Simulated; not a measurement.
# AsPNb2Cr2, r2SCAN with spin-orbit coupling: a self-consistent calculation at fixed positions

Program: an electronic-structure code (development build), plane waves with its own PAW datasets. The cell is a crystal's, with a point defect. It was generated, and needn't be a real material.

## Input

Lengths are in Å, energies in eV and positions fractional. Keys for the starting density, mixing and convergence are left out.

```yaml
crystal:
  lattice:
    - [3.426906, 0.003685, -0.037553]
    - [0.003685, 3.383166, 0.024499]
    - [-0.09139, 0.059622, 8.163253]
  atoms:
    - { symbol: As, position: [0.04234, 0.486686, 0.351418] }
    - { symbol: P, position: [0.484714, 0.879123, 0.626218] }
    - { symbol: Nb, position: [0.009666, 0.467726, 0.676895], spin: 1, spin_axis: [-0.01119, 0.0073, 0.99991] }
    - { symbol: Nb, position: [0.483319, 0.983209, 0.325025], spin: 1, spin_axis: [-0.01119, 0.0073, 0.99991] }
    - { symbol: Cr, position: [0.933131, 0.481179, 0.094277], spin: 3, spin_axis: [-0.01119, 0.0073, 0.99991] }
    - { symbol: Cr, position: [0.52932, 0.00912, 0.899442], spin: 3, spin_axis: [-0.01119, 0.0073, 0.99991] }
kpoints:
  mp_grid: { grid: [5, 5, 3], shift: [0.0, 0.5, 0.5] }
magnetization:
  noncollinear: true
  spin_orbit: true
scf:
  occupations: { method: fermi_dirac }
hamiltonian:
  pseudopotentials: { kind: paw_fr }
  xc: r2scan
total_charge: -1
basis:
  ecutwfc: 500
```

## Result

- Free energy: -21482.1975 eV per cell, -3580.3662 eV per atom (its zero depends on the PAW datasets)
- Energy extrapolated to zero smearing: -21482.1285 eV per cell
- Valence electrons: 75
- k-points at the start of the run: 75
- Spin: spinor wavefunctions
- Total spin moment of the cell: about (0.0, 0.0, -0.1) μB

Electrons near each atom are the smooth valence density's integral over a sphere (radii in Å: As 1.40, P 1.39, Nb 1.40, Cr 1.40). The spheres may overlap, only waves up to 11 Å⁻¹ are summed, and the values aren't ionic charges. The spin moments are the program's own, under a smooth weight round each atom that overlaps its neighbours', so an atom can show some of a neighbour's spin and they needn't add up to the total.

| Atom | Electrons | Spin moment (x, y, z), μB |
|---|---|---|
| As 1 | 15.40 | 0.00, 0.00, -0.04 |
| P 2 | 5.67 | 0.00, 0.00, 0.01 |
| Nb 3 | 11.89 | 0.00, 0.00, -0.33 |
| Nb 4 | 12.03 | 0.00, 0.00, 0.24 |
| Cr 5 | 13.55 | 0.03, -0.02, -2.90 |
| Cr 6 | 13.36 | -0.03, 0.02, 2.94 |

Long-wave Fourier components of the smooth valence density, as its integral over the cell times exp(-iG·r), in electrons:

| h k l | d, Å | Re | Im |
|---|---|---|---|
| 0 0 1 | 8.161 | -0.44 | -7.71 |
| 0 0 2 | 4.081 | -6.72 | 8.87 |
| 1 0 0 | 3.426 | 7.53 | 1.60 |
| 0 1 0 | 3.383 | -9.02 | -1.78 |
| 1 0 -1 | 3.184 | -3.61 | 14.4 |
| 0 1 1 | 3.141 | 4.74 | 6.17 |
| 1 0 1 | 3.134 | -6.01 | -0.22 |
| 0 1 -1 | 3.109 | 4.91 | -9.37 |
| 0 0 3 | 2.720 | 17.2 | -2.65 |
| 1 0 -2 | 2.653 | -6.54 | 18.0 |
| 0 1 2 | 2.623 | 1.96 | 15.5 |
| 1 0 2 | 2.596 | 1.85 | -11.5 |
| 0 1 -2 | 2.586 | 2.29 | -15.2 |
| 1 1 0 | 2.410 | -33.7 | -3.18 |

This state isn't known to be the ground state.
